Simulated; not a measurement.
# Nb, PBE: a self-consistent calculation at fixed positions

Program: an electronic-structure code (development build), plane waves with its own PAW datasets. The system is an isolated atom, molecule or cluster in a periodic box.

## Input

Lengths are in Å, energies in eV and positions fractional. Keys for the starting density, mixing and convergence are left out.

```yaml
crystal:
  lattice:
    - [7.150216, 0.0, 0.0]
    - [0.0, 8.753499, 0.0]
    - [0.0, 0.0, 9.251237]
  atoms:
    - { symbol: Nb, position: [0.242669, 0.724922, 0.043888] }
kpoints:
  mp_grid: { grid: [1, 1, 1], shift: [0.0, 0.0, 0.0] }
magnetization:
  spin_polarized: false
scf:
  occupations: { method: fermi_dirac }
  lower_state_search: "off"
hamiltonian:
  pseudopotentials: { kind: paw }
  xc: pbe
basis:
  ecutwfc: 420
```

## Result

- Free energy: -4543.4270 eV per cell, -4543.4270 eV per atom (its zero depends on the PAW datasets)
- Energy extrapolated to zero smearing: -4543.0793 eV per cell
- Valence electrons: 13
- k-points at the start of the run: 1
- Spin: not polarised

Electrons near each atom are the smooth valence density's integral over a sphere (radii in Å: Nb 1.40). The spheres may overlap, only waves up to 11 Å⁻¹ are summed, and the values aren't ionic charges.

| Atom | Electrons |
|---|---|
| Nb 1 | 10.80 |

Long-wave Fourier components of the smooth valence density, as its integral over the cell times exp(-iG·r), in electrons:

| h k l | d, Å | Re | Im |
|---|---|---|---|
| 0 0 1 | 9.251 | 11.4 | -3.23 |
| 0 1 0 | 8.754 | -1.84 | 11.6 |
| 1 0 0 | 7.150 | 0.51 | -11.1 |
| 0 1 1 | 6.358 | 1.27 | 10.7 |
| 0 1 -1 | 6.358 | -4.54 | 9.81 |
| 1 0 1 | 5.657 | -2.35 | -10.0 |
| 1 0 -1 | 5.657 | 3.26 | -9.78 |
| 1 1 0 | 5.538 | 10.0 | 2.07 |
| 1 -1 0 | 5.538 | -10.1 | 1.14 |
| 1 1 1 | 4.751 | 9.49 | -0.69 |
| 1 1 -1 | 4.751 | 8.44 | 4.39 |
| 1 -1 1 | 4.751 | -8.80 | 3.59 |
| 1 -1 -1 | 4.751 | -9.38 | -1.56 |
| 0 0 2 | 4.626 | 8.02 | -4.94 |

This state isn't known to be the ground state.
